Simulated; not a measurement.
# Lu, PBE: a self-consistent calculation at fixed positions

Program: an electronic-structure code (development build), plane waves with its own PAW datasets. The cell is a known structure type with other elements put in, then strained and with its atoms displaced. It was generated, and needn't be a real material.

## Input

Lengths are in Å, energies in eV and positions fractional. Keys for the starting density, mixing and convergence are left out.

```yaml
crystal:
  lattice:
    - [-0.006648, 2.444142, 2.47935]
    - [2.459058, 0.003913, 2.468789]
    - [2.46879, 2.443313, -0.005819]
  atoms:
    - { symbol: Lu, position: [0.977104, 0.091922, 0.007012] }
kpoints:
  mp_grid: { grid: [6, 6, 6], shift: [0.0, 0.5, 0.5] }
magnetization:
  spin_polarized: false
scf:
  occupations: { method: fermi_dirac }
  lower_state_search: "off"
hamiltonian:
  pseudopotentials: { kind: paw }
  xc: pbe
basis:
  ecutwfc: 420
```

## Result

- Free energy: -14732.4007 eV per cell, -14732.4007 eV per atom (its zero depends on the PAW datasets)
- Energy extrapolated to zero smearing: -14732.3729 eV per cell
- Valence electrons: 25
- k-points at the start of the run: 108
- Spin: not polarised

Electrons near each atom are the smooth valence density's integral over a sphere (radii in Å: Lu 1.40). The spheres may overlap, only waves up to 11 Å⁻¹ are summed, and the values aren't ionic charges.

| Atom | Electrons |
|---|---|
| Lu 1 | 22.82 |

Long-wave Fourier components of the smooth valence density, as its integral over the cell times exp(-iG·r), in electrons:

| h k l | d, Å | Re | Im |
|---|---|---|---|
| 1 0 0 | 2.850 | 16.4 | 2.38 |
| 0 0 1 | 2.848 | 16.6 | -0.73 |
| 1 1 1 | 2.840 | 14.7 | -7.61 |
| 0 1 0 | 2.833 | 13.8 | -9.02 |
| 1 1 0 | 2.477 | 13.7 | -6.36 |
| 0 1 1 | 2.467 | 12.3 | -8.80 |
| 1 0 1 | 2.442 | 14.9 | 1.49 |
| 1 0 -1 | 1.754 | 10.7 | 2.03 |
| 1 2 1 | 1.742 | 5.30 | -9.35 |
| 2 1 1 | 1.741 | 10.2 | -3.52 |
| 0 1 -1 | 1.737 | 9.23 | -5.45 |
| 1 1 2 | 1.737 | 9.28 | -5.33 |
| 1 -1 0 | 1.734 | 8.03 | 7.06 |
| 2 1 0 | 1.494 | 8.15 | -2.43 |

This state isn't known to be the ground state.
